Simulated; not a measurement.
# Rh4As4, PBE with spin-orbit coupling: a self-consistent calculation at fixed positions

Program: an electronic-structure code (development build), plane waves with its own PAW datasets. The cell is strained, with displaced atoms. It was generated, and needn't be a real material.

## Input

Lengths are in Å, energies in eV and positions fractional. Keys for the starting density, mixing and convergence are left out.

```yaml
crystal:
  lattice:
    - [5.651982, -0.045647, 0.079358]
    - [-0.029077, 3.700177, -0.026222]
    - [0.084724, -0.043948, 5.911912]
  atoms:
    - { symbol: Rh, position: [0.042733, 0.219429, 0.20073], spin: 1, spin_axis: [0.01433, -0.00743, 0.99987] }
    - { symbol: Rh, position: [0.458772, 0.810986, 0.724242], spin: 1, spin_axis: [0.01433, -0.00743, 0.99987] }
    - { symbol: Rh, position: [0.533893, 0.244607, 0.298259], spin: 1, spin_axis: [0.01433, -0.00743, 0.99987] }
    - { symbol: Rh, position: [0.965047, 0.728884, 0.775511], spin: 1, spin_axis: [0.01433, -0.00743, 0.99987] }
    - { symbol: As, position: [0.225796, 0.284112, 0.582507] }
    - { symbol: As, position: [0.297979, 0.76461, 0.071502] }
    - { symbol: As, position: [0.697303, 0.246144, 0.902803] }
    - { symbol: As, position: [0.790459, 0.742211, 0.42278] }
kpoints:
  mp_grid: { grid: [3, 5, 3], shift: [0.5, 0.0, 0.5] }
magnetization:
  noncollinear: true
  spin_orbit: true
scf:
  occupations: { method: fermi_dirac, width: 0.0118 }
hamiltonian:
  pseudopotentials: { kind: paw_fr }
  xc: pbe
basis:
  ecutwfc: 420
```

## Result

- Free energy: -45046.2112 eV per cell, -5630.7764 eV per atom (its zero depends on the PAW datasets)
- Energy extrapolated to zero smearing: -45046.2098 eV per cell
- Valence electrons: 128
- k-points at the start of the run: 45
- Spin: spinor wavefunctions, with every site's spin moment under 0.01 μB

Electrons near each atom are the smooth valence density's integral over a sphere (radii in Å: Rh 1.40, As 1.40). The spheres may overlap, only waves up to 11 Å⁻¹ are summed, and the values aren't ionic charges.

| Atom | Electrons |
|---|---|
| Rh 1 | 16.45 |
| Rh 2 | 16.81 |
| Rh 3 | 16.54 |
| Rh 4 | 16.56 |
| As 5 | 14.47 |
| As 6 | 14.55 |
| As 7 | 14.40 |
| As 8 | 14.40 |

Long-wave Fourier components of the smooth valence density, as the integral over the cell of the density times exp(-iG·r), in electrons:

| h k l | d, Å | Re | Im |
|---|---|---|---|
| 0 0 1 | 5.910 | -0.37 | 3.23 |
| 1 0 0 | 5.650 | -2.91 | -1.75 |
| 1 0 1 | 4.143 | 0.89 | -2.75 |
| 1 0 -1 | 4.027 | 1.58 | -1.01 |
| 0 1 0 | 3.700 | 4.17 | -0.58 |
| 0 1 -1 | 3.156 | 25.0 | 1.41 |
| 1 -1 0 | 3.117 | -3.90 | -3.37 |
| 0 1 1 | 3.116 | -18.6 | -0.31 |
| 1 1 0 | 3.073 | -5.22 | 1.60 |
| 0 0 2 | 2.955 | -17.2 | 1.08 |
| 2 0 0 | 2.825 | 3.02 | 1.32 |
| 1 -1 1 | 2.789 | -27.7 | -6.32 |
| 1 1 1 | 2.731 | 27.7 | -10.3 |
| 1 -1 -1 | 2.727 | -28.6 | 9.62 |

This state isn't known to be the ground state.
